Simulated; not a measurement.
# LuPd3B, PBE: a self-consistent calculation at fixed positions

Program: an electronic-structure code (development build), plane waves with its own PAW datasets. The cell is a known structure type with other elements put in, then strained and with its atoms displaced. It was generated, and needn't be a real material.

## Input

Lengths are in Å, energies in eV and positions fractional. Keys for the starting density, mixing and convergence are left out.

```yaml
crystal:
  lattice:
    - [3.980377, -0.020733, 0.057846]
    - [-0.020733, 4.00172, 0.01134]
    - [0.057846, 0.01134, 4.106853]
  atoms:
    - { symbol: Lu, position: [0.036106, 0.988962, 0.955694] }
    - { symbol: Pd, position: [0.975337, 0.474856, 0.476514] }
    - { symbol: Pd, position: [0.553453, 0.006436, 0.541503] }
    - { symbol: Pd, position: [0.521315, 0.508805, 0.996448] }
    - { symbol: B, position: [0.47793, 0.521863, 0.551547] }
kpoints:
  mp_grid: { grid: [5, 5, 5], shift: [0.5, 0.5, 0.0] }
magnetization:
  spin_polarized: false
scf:
  occupations: { method: fermi_dirac }
  lower_state_search: "off"
hamiltonian:
  pseudopotentials: { kind: paw }
  xc: pbe
basis:
  ecutwfc: 420
```

## Result

- Free energy: -35807.6544 eV per cell, -7161.5309 eV per atom (its zero depends on the PAW datasets)
- Energy extrapolated to zero smearing: -35807.6143 eV per cell
- Valence electrons: 82
- k-points at the start of the run: 63
- Spin: not polarised

Electrons near each atom are the smooth valence density's integral over a sphere (radii in Å: Lu 1.40, Pd 1.40, B 1.15). The spheres may overlap, only waves up to 11 Å⁻¹ are summed, and the values aren't ionic charges.

| Atom | Electrons |
|---|---|
| Lu 1 | 23.17 |
| Pd 2 | 17.93 |
| Pd 3 | 18.00 |
| Pd 4 | 17.93 |
| B 5 | 3.89 |

Long-wave Fourier components of the smooth valence density, as its integral over the cell times exp(-iG·r), in electrons:

| h k l | d, Å | Re | Im |
|---|---|---|---|
| 0 0 1 | 4.106 | 3.86 | 8.06 |
| 0 1 0 | 4.002 | 4.08 | -0.34 |
| 1 0 0 | 3.979 | 4.17 | 3.87 |
| 1 0 1 | 2.899 | 5.37 | -7.89 |
| 0 1 1 | 2.874 | 5.62 | 12.2 |
| 0 1 -1 | 2.857 | 6.70 | -4.69 |
| 1 -1 0 | 2.836 | 6.41 | -2.05 |
| 1 0 -1 | 2.817 | 4.62 | -6.58 |
| 1 1 0 | 2.807 | 7.61 | -4.00 |
| 1 -1 1 | 2.352 | 39.6 | -4.21 |
| 1 1 1 | 2.344 | 38.1 | -0.82 |
| 1 -1 -1 | 2.316 | 38.2 | -10.9 |
| 1 1 -1 | 2.291 | 38.4 | -7.69 |
| 0 0 2 | 2.053 | 33.0 | 5.19 |

This state isn't known to be the ground state.
